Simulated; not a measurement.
# MnGa6Gd2, PBE: a self-consistent calculation at fixed positions

Program: an electronic-structure code (development build), plane waves with its own PAW datasets. The cell matches entry 1522449 of the Crystallography Open Database, at 1.032 times its volume per atom.

## Input

Lengths are in Å, energies in eV and positions fractional. Keys for the starting density, mixing and convergence are left out.

```yaml
crystal:
  lattice:
    - [0.0, 4.424117, 4.424117]
    - [4.424117, 0.0, 4.424117]
    - [4.424117, 4.424117, 0.0]
  atoms:
    - { symbol: Mn, position: [0.5, 0.5, 0.5] }
    - { symbol: Ga, position: [0.7812, 0.2188, 0.2188] }
    - { symbol: Ga, position: [0.2188, 0.7812, 0.2188] }
    - { symbol: Ga, position: [0.2188, 0.7812, 0.7812] }
    - { symbol: Ga, position: [0.7812, 0.2188, 0.7812] }
    - { symbol: Ga, position: [0.2188, 0.2188, 0.7812] }
    - { symbol: Ga, position: [0.7812, 0.7812, 0.2188] }
    - { symbol: Gd, position: [0.25, 0.25, 0.25] }
    - { symbol: Gd, position: [0.75, 0.75, 0.75] }
kpoints:
  mp_grid: { grid: [4, 4, 4], shift: [0.0, 0.0, 0.0] }
magnetization:
  spin_polarized: false
scf:
  occupations: { method: fermi_dirac }
  lower_state_search: "off"
hamiltonian:
  pseudopotentials: { kind: paw }
  xc: pbe
basis:
  ecutwfc: 420
```

## Result

- Free energy: -45251.7602 eV per cell, -5027.9734 eV per atom (its zero depends on the PAW datasets)
- Energy extrapolated to zero smearing: -45250.8745 eV per cell
- Valence electrons: 129
- k-points at the start of the run: 8
- Spin: not polarised

Electrons near each atom are the smooth valence density's integral over a sphere (radii in Å: Mn 1.40, Ga 1.40, Gd 1.40). The spheres may overlap, only waves up to 11 Å⁻¹ are summed, and the values aren't ionic charges.

| Atom | Electrons |
|---|---|
| Mn 1 | 14.61 |
| Ga 2 | 12.07 |
| Ga 3 | 12.07 |
| Ga 4 | 12.07 |
| Ga 5 | 12.07 |
| Ga 6 | 12.07 |
| Ga 7 | 12.07 |
| Gd 8 | 15.89 |
| Gd 9 | 15.89 |

Long-wave Fourier components of the smooth valence density, as its integral over the cell times exp(-iG·r), in electrons:

| h k l | d, Å | Re | Im |
|---|---|---|---|
| 0 1 1 | 4.424 | 8.52 | 0.00 |
| 1 0 1 | 4.424 | 8.52 | 0.00 |
| 1 1 0 | 4.424 | 8.52 | 0.00 |
| 0 1 -1 | 3.128 | 16.6 | 0.00 |
| 1 0 -1 | 3.128 | 16.6 | 0.00 |
| 1 1 2 | 3.128 | 16.6 | 0.00 |
| 1 2 1 | 3.128 | 16.6 | 0.00 |
| 1 -1 0 | 3.128 | 16.6 | 0.00 |
| 2 1 1 | 3.128 | 16.6 | 0.00 |
| 0 1 2 | 2.668 | -12.4 | 0.00 |
| 0 2 1 | 2.668 | -12.4 | 0.00 |
| 1 0 2 | 2.668 | -12.4 | 0.00 |
| 1 1 -1 | 2.668 | -12.4 | 0.00 |
| 1 2 0 | 2.668 | -12.4 | 0.00 |

This state isn't known to be the ground state.
